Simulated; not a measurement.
# Br8Rb4I3CsPd2, r2SCAN: a self-consistent calculation at fixed positions

Program: an electronic-structure code (development build), plane waves with its own PAW datasets. The cell is a crystal's, with a point defect. It was generated, and needn't be a real material.

## Input

Lengths are in Å, energies in eV and positions fractional. Keys for the starting density, mixing and convergence are left out.

```yaml
crystal:
  lattice:
    - [-8.523274, 0.008271, 9.140759]
    - [4.261898, -4.258856, 4.566768]
    - [4.257756, 4.258845, 4.570618]
  atoms:
    - { symbol: Br, position: [0.391691, 0.416328, 0.796398] }
    - { symbol: Br, position: [0.878839, 0.912831, 0.315604] }
    - { symbol: Br, position: [0.118226, 0.712226, 0.082667] }
    - { symbol: Br, position: [0.592358, 0.209977, 0.612552] }
    - { symbol: Br, position: [0.089952, 0.132118, 0.691503] }
    - { symbol: Br, position: [0.601467, 0.581494, 0.222606] }
    - { symbol: Br, position: [0.386304, 0.767552, 0.410629] }
    - { symbol: Br, position: [0.881334, 0.329499, 0.870431] }
    - { symbol: Rb, position: [0.354614, 0.874453, 0.89939] }
    - { symbol: Rb, position: [0.887836, 0.399986, 0.382685] }
    - { symbol: Rb, position: [0.150999, 0.601283, 0.624214] }
    - { symbol: Rb, position: [0.622449, 0.139054, 0.105759] }
    - { symbol: I, position: [0.188811, 0.138029, 0.150211] }
    - { symbol: I, position: [0.661777, 0.690136, 0.670518] }
    - { symbol: Cs, position: [0.316571, 0.338309, 0.329986] }
    - { symbol: I, position: [0.824677, 0.821931, 0.830747] }
    - { symbol: Pd, position: [0.981337, 0.99259, 0.048444] }
    - { symbol: Pd, position: [0.527613, 0.519214, 0.521934] }
kpoints:
  mp_grid: { grid: [2, 3, 3], shift: [0.0, 0.0, 0.0] }
magnetization:
  spin_polarized: false
scf:
  occupations: { method: fermi_dirac }
  lower_state_search: "off"
hamiltonian:
  pseudopotentials: { kind: paw }
  xc: r2scan
basis:
  ecutwfc: 500
```

## Result

- Free energy: -77715.0629 eV per cell, -4317.5035 eV per atom (its zero depends on the PAW datasets)
- Energy extrapolated to zero smearing: -77715.0287 eV per cell
- Valence electrons: 188
- k-points at the start of the run: 10
- Spin: not polarised

Electrons near each atom are the smooth valence density's integral over a sphere (radii in Å: Br 1.40, Rb 1.40, I 1.40, Cs 1.40, Pd 1.40). The spheres may overlap, only waves up to 11 Å⁻¹ are summed, and the values aren't ionic charges.

| Atom | Electrons |
|---|---|
| Br 1 | 6.12 |
| Br 2 | 6.25 |
| Br 3 | 6.10 |
| Br 4 | 6.22 |
| Br 5 | 6.06 |
| Br 6 | 6.22 |
| Br 7 | 6.15 |
| Br 8 | 6.03 |
| Rb 9 | 7.44 |
| Rb 10 | 7.43 |
| Rb 11 | 7.44 |
| Rb 12 | 7.43 |
| I 13 | 15.18 |
| I 14 | 15.08 |
| Cs 15 | 6.74 |
| I 16 | 15.02 |
| Pd 17 | 17.19 |
| Pd 18 | 17.60 |

Long-wave Fourier components of the smooth valence density, as its integral over the cell times exp(-iG·r), in electrons:

| h k l | d, Å | Re | Im |
|---|---|---|---|
| 1 0 0 | 12.467 | 1.12 | 8.75 |
| 0 1 0 | 7.032 | 2.02 | 11.8 |
| 0 0 1 | 7.032 | 4.12 | 7.55 |
| 1 0 1 | 6.234 | 15.5 | -15.6 |
| 2 0 0 | 6.234 | 7.02 | -7.40 |
| 0 1 1 | 6.231 | 25.1 | -17.0 |
| 1 1 0 | 6.228 | 18.8 | -9.52 |
| 1 -1 0 | 6.027 | 57.6 | 0.50 |
| 1 0 -1 | 6.021 | 56.9 | 2.52 |
| 1 1 1 | 5.736 | -5.98 | -0.56 |
| 1 -1 -1 | 5.424 | 7.33 | -11.4 |
| 2 0 1 | 4.761 | -8.78 | 5.83 |
| 2 1 0 | 4.756 | -10.7 | 3.42 |
| 2 -1 0 | 4.579 | -0.51 | 13.7 |

This state isn't known to be the ground state.
